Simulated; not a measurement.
# FeO3La, LDA +U: a self-consistent calculation at fixed positions

Program: an electronic-structure code (development build), plane waves with its own PAW datasets. The cell is a known structure type with other elements put in, at an estimated volume. It was generated, and needn't be a real material.

## Input

Lengths are in Å, energies in eV and positions fractional. Keys for the starting density, mixing and convergence are left out.

```yaml
crystal:
  lattice:
    - [4.0095276, 0.0, 0.0]
    - [0.0, 4.0095276, 0.0]
    - [0.0, 0.0, 4.0095276]
  atoms:
    - { symbol: Fe, position: [0.0, 0.0, 0.0], spin: 5.0 }
    - { symbol: O, position: [0.5, 0.0, 0.0] }
    - { symbol: O, position: [0.0, 0.5, 0.0] }
    - { symbol: O, position: [0.0, 0.0, 0.5] }
    - { symbol: La, position: [0.5, 0.5, 0.5] }
kpoints:
  mp_grid: { grid: [5, 5, 5], shift: [0.5, 0.5, 0.5] }
magnetization:
  spin_polarized: true
scf:
  occupations: { method: fermi_dirac }
hamiltonian:
  pseudopotentials: { kind: paw }
  xc: lda
  hubbard:
    projectors: all-electron-ortho-atomic
    sites: [{ species: Fe, l: d, u_eff: 6.76 }]
basis:
  ecutwfc: 420
```

## Result

- Free energy: -12162.7551 eV per cell, -2432.5510 eV per atom (its zero depends on the PAW datasets)
- Energy extrapolated to zero smearing: -12162.7548 eV per cell
- Valence electrons: 45
- k-points at the start of the run: 10
- Spin: collinear
- Total spin moment of the cell: about 5.0 μB

Electrons near each atom are the smooth valence density's integral over a sphere (radii in Å: Fe 1.40, O 0.95, La 1.40). The spheres may overlap, only waves up to 11 Å⁻¹ are summed, and the values aren't ionic charges. The spin moments are the program's own, from other spheres that don't overlap.

| Atom | Electrons | Spin moment, μB |
|---|---|---|
| Fe 1 | 15.90 | 4.02 |
| O 2 | 5.66 | 0.18 |
| O 3 | 5.66 | 0.18 |
| O 4 | 5.66 | 0.18 |
| La 5 | 8.00 | 0.00 |

Eigenvalues of the Hubbard occupation matrices (spin up; spin down):

- Fe 1 3d: 0.99 0.99 1.00 1.00 1.00; 0.09 0.09 0.09 0.24 0.24

Long-wave Fourier components of the smooth valence density, as its integral over the cell times exp(-iG·r), in electrons:

| h k l | d, Å | Re | Im |
|---|---|---|---|
| 0 0 1 | 4.010 | 12.0 | 0.00 |
| 0 1 0 | 4.010 | 12.0 | 0.00 |
| 1 0 0 | 4.010 | 12.0 | 0.00 |
| 0 1 1 | 2.835 | 10.0 | 0.00 |
| 0 1 -1 | 2.835 | 10.0 | 0.00 |
| 1 0 1 | 2.835 | 10.0 | 0.00 |
| 1 0 -1 | 2.835 | 10.0 | 0.00 |
| 1 1 0 | 2.835 | 10.0 | 0.00 |
| 1 -1 0 | 2.835 | 10.0 | 0.00 |
| 1 1 1 | 2.315 | -3.76 | 0.00 |
| 1 1 -1 | 2.315 | -3.76 | 0.00 |
| 1 -1 1 | 2.315 | -3.76 | 0.00 |
| 1 -1 -1 | 2.315 | -3.76 | 0.00 |
| 0 0 2 | 2.005 | 18.8 | 0.00 |

This state isn't known to be the ground state.
